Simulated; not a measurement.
# S6PdTa2, PBE: a self-consistent calculation at fixed positions

Program: an electronic-structure code (development build), plane waves with its own PAW datasets. The cell matches entry 4344384 of the Crystallography Open Database, at 1.042 times its volume per atom.

## Input

Lengths are in Å, energies in eV and positions fractional. Keys for the starting density, mixing and convergence are left out.

```yaml
crystal:
  lattice:
    - [0.0, 3.316874, 0.0]
    - [5.974327, -1.658437, 0.0]
    - [-1.594188, 1.658437, -9.109391]
  atoms:
    - { symbol: S, position: [0.01129, 0.78154, 0.75896] }
    - { symbol: S, position: [0.98871, 0.21846, 0.24104] }
    - { symbol: Pd, position: [0.0, 0.0, 0.0] }
    - { symbol: S, position: [0.78096, 0.68914, 0.12722] }
    - { symbol: S, position: [0.21904, 0.31086, 0.87278] }
    - { symbol: Ta, position: [0.31514, 0.92395, 0.29367] }
    - { symbol: Ta, position: [0.68486, 0.07605, 0.70633] }
    - { symbol: S, position: [0.34127, 0.22245, 0.53991] }
    - { symbol: S, position: [0.65873, 0.77755, 0.46009] }
kpoints:
  mp_grid: { grid: [6, 3, 2], shift: [0.0, 0.5, 0.0] }
magnetization:
  spin_polarized: false
scf:
  occupations: { method: fermi_dirac, width: 0.0321 }
  lower_state_search: "off"
hamiltonian:
  pseudopotentials: { kind: paw }
  xc: pbe
basis:
  ecutwfc: 420
```

## Result

- Free energy: -32257.2604 eV per cell, -3584.1400 eV per atom (its zero depends on the PAW datasets)
- Energy extrapolated to zero smearing: -32257.2555 eV per cell
- Valence electrons: 80
- k-points at the start of the run: 20
- Spin: not polarised

Electrons near each atom are the smooth valence density's integral over a sphere (radii in Å: S 1.32, Pd 1.40, Ta 1.40). The spheres may overlap, only waves up to 11 Å⁻¹ are summed, and the values aren't ionic charges.

| Atom | Electrons |
|---|---|
| S 1 | 5.37 |
| S 2 | 5.37 |
| Pd 3 | 17.43 |
| S 4 | 5.39 |
| S 5 | 5.39 |
| Ta 6 | 11.16 |
| Ta 7 | 11.16 |
| S 8 | 5.38 |
| S 9 | 5.38 |

Long-wave Fourier components of the smooth valence density, as its integral over the cell times exp(-iG·r), in electrons:

| h k l | d, Å | Re | Im |
|---|---|---|---|
| 0 0 1 | 9.109 | 8.24 | 0.00 |
| 0 1 0 | 5.885 | 34.5 | 0.00 |
| 0 1 -1 | 5.384 | -1.55 | 0.00 |
| 0 1 1 | 4.595 | 14.4 | 0.00 |
| 0 0 2 | 4.555 | -2.30 | 0.00 |
| 0 1 -2 | 3.946 | 2.28 | 0.00 |
| 0 1 2 | 3.334 | -0.13 | 0.00 |
| 1 0 0 | 3.170 | 10.2 | 0.00 |
| 1 -1 1 | 3.170 | 10.2 | 0.00 |
| 1 0 1 | 3.120 | 11.0 | 0.00 |
| 1 -1 0 | 3.120 | 11.0 | 0.00 |
| 0 0 3 | 3.037 | 12.6 | 0.00 |
| 0 2 -1 | 2.953 | 5.14 | 0.00 |
| 0 2 0 | 2.942 | 5.82 | 0.00 |

This state isn't known to be the ground state.
